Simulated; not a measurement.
# Pr2V2Si4, PBE +U: a self-consistent calculation at fixed positions

Program: an electronic-structure code (development build), plane waves with its own PAW datasets. The cell is a known structure type with other elements put in, at an estimated volume. It was generated, and needn't be a real material.

## Input

Lengths are in Å, energies in eV and positions fractional. Keys for the starting density, mixing and convergence are left out.

```yaml
crystal:
  lattice:
    - [4.09675319, 0.0, 0.0]
    - [2.04837709, -8.507028, 0.0]
    - [0.0, 0.0, -4.0098857]
  atoms:
    - { symbol: Pr, position: [0.1044, 0.7912, 0.75] }
    - { symbol: Pr, position: [0.8956, 0.2088, 0.25] }
    - { symbol: V, position: [0.7509, 0.4982, 0.75] }
    - { symbol: V, position: [0.2491, 0.5018, 0.25] }
    - { symbol: Si, position: [0.4646, 0.0708, 0.75] }
    - { symbol: Si, position: [0.5354, 0.9292, 0.25] }
    - { symbol: Si, position: [0.3195, 0.361, 0.75] }
    - { symbol: Si, position: [0.6805, 0.639, 0.25] }
kpoints:
  mp_grid: { grid: [5, 2, 5], shift: [0.5, 0.5, 0.5] }
magnetization:
  spin_polarized: true
scf:
  occupations: { method: fermi_dirac }
hamiltonian:
  pseudopotentials: { kind: paw }
  xc: pbe
  hubbard:
    projectors: all-electron-ortho-atomic
    sites:
      - { species: Pr, l: f, u_eff: 2.13 }
      - { species: V, l: d, u_eff: 5.24 }
basis:
  ecutwfc: 420
```

## Result

- Free energy: -22230.5008 eV per cell, -2778.8126 eV per atom (its zero depends on the PAW datasets)
- Energy extrapolated to zero smearing: -22230.4373 eV per cell
- Valence electrons: 68
- k-points at the start of the run: 25 (the crystal's symmetry wasn't imposed)
- Spin: collinear
- Total spin moment of the cell: about 0.0 μB

Electrons near each atom are the smooth valence density's integral over a sphere (radii in Å: Pr 1.40, V 1.40, Si 1.40). The spheres may overlap, only waves up to 11 Å⁻¹ are summed, and the values aren't ionic charges. The spin moments are the program's own, from other spheres that don't overlap.

| Atom | Electrons | Spin moment, μB |
|---|---|---|
| Pr 1 | 10.51 | 2.01 |
| Pr 2 | 10.51 | -2.01 |
| V 3 | 12.69 | -2.42 |
| V 4 | 12.69 | 2.42 |
| Si 5 | 3.60 | 0.00 |
| Si 6 | 3.60 | 0.00 |
| Si 7 | 3.94 | 0.01 |
| Si 8 | 3.94 | -0.01 |

Long-wave Fourier components of the smooth valence density, as its integral over the cell times exp(-iG·r), in electrons:

| h k l | d, Å | Re | Im |
|---|---|---|---|
| 0 1 0 | 8.507 | -16.8 | 0.00 |
| 0 2 0 | 4.253 | 8.18 | 0.00 |
| 1 1 0 | 3.983 | 6.98 | 0.00 |
| 1 0 0 | 3.983 | 6.98 | 0.00 |
| 0 1 1 | 3.627 | -9.38 | 0.00 |
| 0 1 -1 | 3.627 | 9.38 | 0.00 |
| 1 2 0 | 3.321 | -4.59 | 0.00 |
| 1 -1 0 | 3.321 | -4.59 | 0.00 |
| 0 2 1 | 2.918 | -6.11 | 0.00 |
| 0 2 -1 | 2.918 | 6.11 | 0.00 |
| 0 3 0 | 2.836 | -21.2 | 0.00 |
| 1 1 1 | 2.826 | 7.81 | 0.00 |
| 1 1 -1 | 2.826 | -7.81 | 0.00 |
| 1 0 1 | 2.826 | -7.81 | 0.00 |

This state isn't known to be the ground state. An open f shell has many self-consistent states, and a run often ends in a higher one.
